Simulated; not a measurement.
# Hg2La2Cs2Se6, a composed functional: a self-consistent calculation at fixed positions

Program: an electronic-structure code (development build), plane waves with its own PAW datasets. The cell is strained, with displaced atoms. It was generated, and needn't be a real material.

## Input

Lengths are in Å, energies in eV and positions fractional. Keys for the starting density, mixing and convergence are left out.

```yaml
crystal:
  lattice:
    - [4.401708, 0.028491, 0.123086]
    - [2.149935, -7.861957, 0.021991]
    - [-0.319037, -0.057364, -11.256131]
  atoms:
    - { symbol: Hg, position: [0.46507, 0.081274, 0.753084] }
    - { symbol: Hg, position: [0.552966, 0.913471, 0.256962] }
    - { symbol: La, position: [0.00218, 0.002122, 0.99576] }
    - { symbol: La, position: [0.007103, 0.997526, 0.500934] }
    - { symbol: Cs, position: [0.736416, 0.520581, 0.749608] }
    - { symbol: Cs, position: [0.259432, 0.484008, 0.244749] }
    - { symbol: Se, position: [0.372141, 0.255915, 0.947614] }
    - { symbol: Se, position: [0.632254, 0.746599, 0.445895] }
    - { symbol: Se, position: [0.627312, 0.754201, 0.054926] }
    - { symbol: Se, position: [0.367514, 0.255128, 0.548966] }
    - { symbol: Se, position: [0.065713, 0.873537, 0.74582] }
    - { symbol: Se, position: [0.936461, 0.127383, 0.248119] }
kpoints:
  mp_grid: { grid: [4, 3, 2], shift: [0.5, 0.0, 0.5] }
magnetization:
  spin_polarized: false
scf:
  occupations: { method: fermi_dirac, width: 0.022 }
  lower_state_search: "off"
hamiltonian:
  pseudopotentials: { kind: paw }
  xc: { exchange: r2scan, correlation: pbesol }
basis:
  ecutwfc: 500
```

## Result

- Free energy: -84548.8529 eV per cell, -7045.7377 eV per atom (its zero depends on the PAW datasets)
- Energy extrapolated to zero smearing: -84548.8529 eV per cell
- Valence electrons: 176
- k-points at the start of the run: 12
- Spin: not polarised

Electrons near each atom are the smooth valence density's integral over a sphere (radii in Å: Hg 1.40, La 1.40, Cs 1.40, Se 1.40). The spheres may overlap, only waves up to 11 Å⁻¹ are summed, and the values aren't ionic charges.

| Atom | Electrons |
|---|---|
| Hg 1 | 18.62 |
| Hg 2 | 18.66 |
| La 3 | 8.13 |
| La 4 | 8.14 |
| Cs 5 | 6.70 |
| Cs 6 | 6.71 |
| Se 7 | 15.11 |
| Se 8 | 15.16 |
| Se 9 | 15.12 |
| Se 10 | 15.09 |
| Se 11 | 15.16 |
| Se 12 | 15.13 |

Long-wave Fourier components of the smooth valence density, as its integral over the cell times exp(-iG·r), in electrons:

| h k l | d, Å | Re | Im |
|---|---|---|---|
| 0 0 1 | 11.242 | -0.58 | -0.39 |
| 0 1 0 | 7.875 | 55.5 | 0.68 |
| 0 1 1 | 6.479 | 14.3 | -0.84 |
| 0 1 -1 | 6.421 | -14.5 | -1.42 |
| 0 0 2 | 5.621 | -14.6 | 1.33 |
| 0 1 2 | 4.596 | -22.7 | -0.06 |
| 0 1 -2 | 4.555 | -23.6 | -2.48 |
| 1 0 0 | 4.248 | -30.0 | 1.12 |
| 1 1 0 | 4.221 | -31.4 | 1.27 |
| 1 0 -1 | 4.051 | -21.5 | 0.06 |
| 1 1 -1 | 4.020 | 19.9 | -0.57 |
| 0 2 0 | 3.938 | -16.2 | 2.13 |
| 1 0 1 | 3.901 | 20.7 | -0.10 |
| 1 1 1 | 3.886 | -19.0 | 1.73 |

This state isn't known to be the ground state.
